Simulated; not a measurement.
# S4CdIn2, PBE: a self-consistent calculation at fixed positions

Program: an electronic-structure code (development build), plane waves with its own PAW datasets. The cell is disordered. It was generated, and needn't be a real material.

## Input

Lengths are in Å, energies in eV and positions fractional. Keys for the starting density, mixing and convergence are left out.

```yaml
crystal:
  lattice:
    - [6.225093, -0.65837, -0.047216]
    - [-0.682568, 6.085597, 1.411556]
    - [0.741763, -0.392517, 5.46285]
  atoms:
    - { symbol: S, position: [0.593453, 0.792087, 0.404128] }
    - { symbol: S, position: [0.931287, 0.829495, 0.996047] }
    - { symbol: S, position: [0.456055, 0.375381, 0.276409] }
    - { symbol: S, position: [0.149977, 0.393833, 0.766682] }
    - { symbol: Cd, position: [0.650624, 0.379304, 0.752834] }
    - { symbol: In, position: [0.962524, 0.205127, 0.320228] }
    - { symbol: In, position: [0.423117, 0.820655, 0.923101] }
kpoints:
  mp_grid: { grid: [3, 3, 4], shift: [0.0, 0.0, 0.0] }
magnetization:
  spin_polarized: false
scf:
  occupations: { method: fermi_dirac }
  lower_state_search: "off"
hamiltonian:
  pseudopotentials: { kind: paw }
  xc: pbe
basis:
  ecutwfc: 420
```

## Result

- Free energy: -23056.0861 eV per cell, -3293.7266 eV per atom (its zero depends on the PAW datasets)
- Energy extrapolated to zero smearing: -23055.9945 eV per cell
- Valence electrons: 70
- k-points at the start of the run: 19
- Spin: not polarised

Electrons near each atom are the smooth valence density's integral over a sphere (radii in Å: S 1.32, Cd 1.40, In 1.40). The spheres may overlap, only waves up to 11 Å⁻¹ are summed, and the values aren't ionic charges.

| Atom | Electrons |
|---|---|
| S 1 | 4.95 |
| S 2 | 4.94 |
| S 3 | 4.98 |
| S 4 | 4.97 |
| Cd 5 | 18.43 |
| In 6 | 11.15 |
| In 7 | 11.17 |

Long-wave Fourier components of the smooth valence density, as the integral over the cell of the density times exp(-iG·r), in electrons:

| h k l | d, Å | Re | Im |
|---|---|---|---|
| 0 1 0 | 6.050 | -8.83 | -10.3 |
| 1 0 0 | 6.031 | -10.8 | 11.3 |
| 0 0 1 | 5.396 | 5.75 | 10.2 |
| 1 -1 0 | 4.882 | -0.96 | 3.34 |
| 0 1 1 | 4.423 | 4.06 | -1.12 |
| 1 0 1 | 4.406 | -9.92 | -18.7 |
| 1 1 0 | 3.845 | 15.6 | -14.1 |
| 1 0 -1 | 3.722 | 1.26 | 8.53 |
| 0 1 -1 | 3.721 | 2.52 | 23.1 |
| 1 -1 -1 | 3.625 | -21.9 | 5.45 |
| 1 -1 1 | 3.615 | 12.1 | -12.2 |
| 1 1 1 | 3.511 | 1.11 | 7.63 |
| 0 2 0 | 3.025 | -13.5 | 23.9 |
| 2 0 0 | 3.016 | 10.8 | -4.65 |

This state isn't known to be the ground state.
